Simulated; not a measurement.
# Ba2Zn2Cd8, r2SCAN: a self-consistent calculation at fixed positions

Program: an electronic-structure code (development build), plane waves with its own PAW datasets. The cell is a known structure type with other elements put in, at an estimated volume. It was generated, and needn't be a real material.

## Input

Lengths are in Å, energies in eV and positions fractional. Keys for the starting density, mixing and convergence are left out.

```yaml
crystal:
  lattice:
    - [4.953301, 0.0, 0.0]
    - [2.476651, -8.577167, 0.0]
    - [0.0, 0.0, -6.897856]
  atoms:
    - { symbol: Ba, position: [0.8521, 0.2958, 0.4629] }
    - { symbol: Ba, position: [0.1479, 0.7042, 0.9629] }
    - { symbol: Zn, position: [0.41289, 0.17422, 0.0] }
    - { symbol: Zn, position: [0.58711, 0.82578, 0.5] }
    - { symbol: Cd, position: [0.3027, 0.3946, 0.2004] }
    - { symbol: Cd, position: [0.6973, 0.6054, 0.7004] }
    - { symbol: Cd, position: [0.3297, 0.3406, 0.7377] }
    - { symbol: Cd, position: [0.6703, 0.6594, 0.2377] }
    - { symbol: Cd, position: [0.4707, 0.0586, 0.3273] }
    - { symbol: Cd, position: [0.5293, 0.9414, 0.8273] }
    - { symbol: Cd, position: [0.9217, 0.1566, 0.0169] }
    - { symbol: Cd, position: [0.0783, 0.8434, 0.5169] }
kpoints:
  mp_grid: { grid: [4, 2, 3], shift: [0.0, 0.0, 0.5] }
magnetization:
  spin_polarized: false
scf:
  occupations: { method: fermi_dirac }
  lower_state_search: "off"
hamiltonian:
  pseudopotentials: { kind: paw }
  xc: r2scan
basis:
  ecutwfc: 500
```

## Result

- Free energy: -84722.1165 eV per cell, -7060.1764 eV per atom (its zero depends on the PAW datasets)
- Energy extrapolated to zero smearing: -84722.0280 eV per cell
- Valence electrons: 204
- k-points at the start of the run: 12
- Spin: not polarised

Electrons near each atom are the smooth valence density's integral over a sphere (radii in Å: Ba 1.40, Zn 1.40, Cd 1.40). The spheres may overlap, only waves up to 11 Å⁻¹ are summed, and the values aren't ionic charges.

| Atom | Electrons |
|---|---|
| Ba 1 | 7.47 |
| Ba 2 | 7.47 |
| Zn 3 | 12.07 |
| Zn 4 | 12.07 |
| Cd 5 | 18.91 |
| Cd 6 | 18.91 |
| Cd 7 | 18.88 |
| Cd 8 | 18.88 |
| Cd 9 | 18.93 |
| Cd 10 | 18.93 |
| Cd 11 | 18.81 |
| Cd 12 | 18.81 |

Long-wave Fourier components of the smooth valence density, as its integral over the cell times exp(-iG·r), in electrons:

| h k l | d, Å | Re | Im |
|---|---|---|---|
| 0 1 0 | 8.577 | 11.5 | 0.00 |
| 0 1 1 | 5.375 | -8.34 | -33.4 |
| 0 1 -1 | 5.375 | 8.34 | -33.4 |
| 1 0 0 | 4.759 | -40.8 | 0.00 |
| 1 1 0 | 4.759 | -40.8 | 0.00 |
| 0 2 0 | 4.289 | -14.9 | 0.00 |
| 1 0 1 | 3.917 | -2.44 | -7.30 |
| 1 0 -1 | 3.917 | 2.44 | -7.30 |
| 1 1 1 | 3.917 | 2.44 | 7.32 |
| 1 1 -1 | 3.917 | -2.44 | 7.32 |
| 1 2 0 | 3.744 | 25.4 | 0.00 |
| 1 -1 0 | 3.744 | 25.4 | 0.00 |
| 0 2 1 | 3.642 | -19.2 | -31.5 |
| 0 2 -1 | 3.642 | 19.2 | -31.5 |

This state isn't known to be the ground state.
